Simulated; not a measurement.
# PrN, PBEsol: a self-consistent calculation at fixed positions

Program: an electronic-structure code (development build), plane waves with its own PAW datasets. The cell is a known structure type with other elements put in, then strained and with its atoms displaced. It was generated, and needn't be a real material.

## Input

Lengths are in Å, energies in eV and positions fractional. Keys for the starting density, mixing and convergence are left out.

```yaml
crystal:
  lattice:
    - [-0.051833, 2.568786, 2.52012]
    - [2.561049, -0.075056, 2.543343]
    - [2.590759, 2.62172, -0.104767]
  atoms:
    - { symbol: Pr, position: [0.041092, 0.024015, 0.974661] }
    - { symbol: "N", position: [0.473875, 0.446651, 0.554012] }
kpoints:
  mp_grid: { grid: [6, 6, 6], shift: [0.5, 0.5, 0.0] }
magnetization:
  spin_polarized: false
scf:
  occupations: { method: fermi_dirac }
  lower_state_search: "off"
hamiltonian:
  pseudopotentials: { kind: paw }
  xc: pbesol
basis:
  ecutwfc: 420
```

## Result

- Free energy: -7222.4019 eV per cell, -3611.2010 eV per atom (its zero depends on the PAW datasets)
- Energy extrapolated to zero smearing: -7222.2269 eV per cell
- Valence electrons: 18
- k-points at the start of the run: 108
- Spin: not polarised

Electrons near each atom are the smooth valence density's integral over a sphere (radii in Å: Pr 1.40, N 1.02). The spheres may overlap, only waves up to 11 Å⁻¹ are summed, and the values aren't ionic charges.

| Atom | Electrons |
|---|---|
| Pr 1 | 10.51 |
| N 2 | 4.72 |

Long-wave Fourier components of the smooth valence density, as its integral over the cell times exp(-iG·r), in electrons:

| h k l | d, Å | Re | Im |
|---|---|---|---|
| 0 0 1 | 3.081 | 2.39 | 2.12 |
| 0 1 0 | 3.034 | 2.31 | -2.02 |
| 1 0 0 | 2.999 | 1.99 | -2.01 |
| 1 1 1 | 2.920 | 1.88 | -1.88 |
| 1 0 1 | 2.630 | 7.52 | -0.99 |
| 0 1 1 | 2.601 | 7.45 | 0.02 |
| 1 1 0 | 2.581 | 6.60 | -0.26 |
| 0 1 -1 | 1.889 | 3.22 | 0.53 |
| 1 0 -1 | 1.862 | 3.17 | 0.10 |
| 1 -1 0 | 1.858 | 3.53 | -0.49 |
| 1 1 2 | 1.841 | 3.42 | -0.47 |
| 1 2 1 | 1.804 | 2.88 | 0.14 |
| 2 1 1 | 1.798 | 2.89 | -0.25 |
| 1 0 2 | 1.604 | -0.13 | 0.65 |

This state isn't known to be the ground state.
